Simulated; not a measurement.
# F8Pr2Ca2, a composed functional: a self-consistent calculation at fixed positions

Program: an electronic-structure code (development build), plane waves with its own PAW datasets. The cell is a known structure type with other elements put in, at an estimated volume. It was generated, and needn't be a real material.

## Input

Lengths are in Å, energies in eV and positions fractional. Keys for the starting density, mixing and convergence are left out.

```yaml
crystal:
  lattice:
    - [0.0, 5.557172, 0.0]
    - [5.557172, 0.0, 0.0]
    - [2.778586, 2.778586, -5.620659]
  atoms:
    - { symbol: F, position: [0.119, 0.3324, 0.914] }
    - { symbol: F, position: [0.8324, 0.967, 0.414] }
    - { symbol: F, position: [0.467, 0.7536, 0.914] }
    - { symbol: F, position: [0.2536, 0.619, 0.414] }
    - { symbol: F, position: [0.881, 0.6676, 0.086] }
    - { symbol: F, position: [0.1676, 0.033, 0.586] }
    - { symbol: F, position: [0.533, 0.2464, 0.086] }
    - { symbol: F, position: [0.7464, 0.381, 0.586] }
    - { symbol: Pr, position: [0.875, 0.625, 0.75] }
    - { symbol: Pr, position: [0.125, 0.375, 0.25] }
    - { symbol: Ca, position: [0.375, 0.125, 0.75] }
    - { symbol: Ca, position: [0.625, 0.875, 0.25] }
kpoints:
  mp_grid: { grid: [4, 4, 3], shift: [0.0, 0.0, 0.0] }
magnetization:
  spin_polarized: false
scf:
  occupations: { method: fermi_dirac, width: 0.0271 }
  lower_state_search: "off"
hamiltonian:
  pseudopotentials: { kind: paw }
  xc: { exchange: { rpw86: 0.85, slater: 0.15 }, correlation: pbesol }
basis:
  ecutwfc: 420
```

## Result

- Free energy: -24084.9995 eV per cell, -2007.0833 eV per atom (its zero depends on the PAW datasets)
- Energy extrapolated to zero smearing: -24084.9328 eV per cell
- Valence electrons: 102
- k-points at the start of the run: 26
- Spin: not polarised

Electrons near each atom are the smooth valence density's integral over a sphere (radii in Å: F 0.96, Pr 1.40, Ca 1.40). The spheres may overlap, only waves up to 11 Å⁻¹ are summed, and the values aren't ionic charges.

| Atom | Electrons |
|---|---|
| F 1 | 6.76 |
| F 2 | 6.76 |
| F 3 | 6.76 |
| F 4 | 6.76 |
| F 5 | 6.76 |
| F 6 | 6.76 |
| F 7 | 6.76 |
| F 8 | 6.76 |
| Pr 9 | 10.57 |
| Pr 10 | 10.57 |
| Ca 11 | 8.91 |
| Ca 12 | 8.91 |

Long-wave Fourier components of the smooth valence density, as its integral over the cell times exp(-iG·r), in electrons:

| h k l | d, Å | Re | Im |
|---|---|---|---|
| 0 1 0 | 4.982 | -5.04 | 0.00 |
| 1 0 0 | 4.982 | 5.04 | 0.00 |
| 0 1 1 | 4.982 | -5.04 | 0.00 |
| 1 0 1 | 4.982 | -5.04 | 0.00 |
| 1 1 0 | 3.220 | -21.9 | 0.00 |
| 1 1 2 | 3.220 | 21.9 | 0.00 |
| 1 -1 1 | 3.220 | 21.9 | 0.00 |
| 1 -1 -1 | 3.220 | -21.9 | 0.00 |
| 0 1 2 | 3.107 | -10.9 | 0.00 |
| 0 1 -1 | 3.107 | -10.9 | 0.00 |
| 1 0 2 | 3.107 | 10.9 | 0.00 |
| 1 0 -1 | 3.107 | -10.9 | 0.00 |
| 0 0 2 | 2.810 | -1.27 | 0.00 |
| 0 2 1 | 2.779 | -9.74 | 0.00 |

This state isn't known to be the ground state.
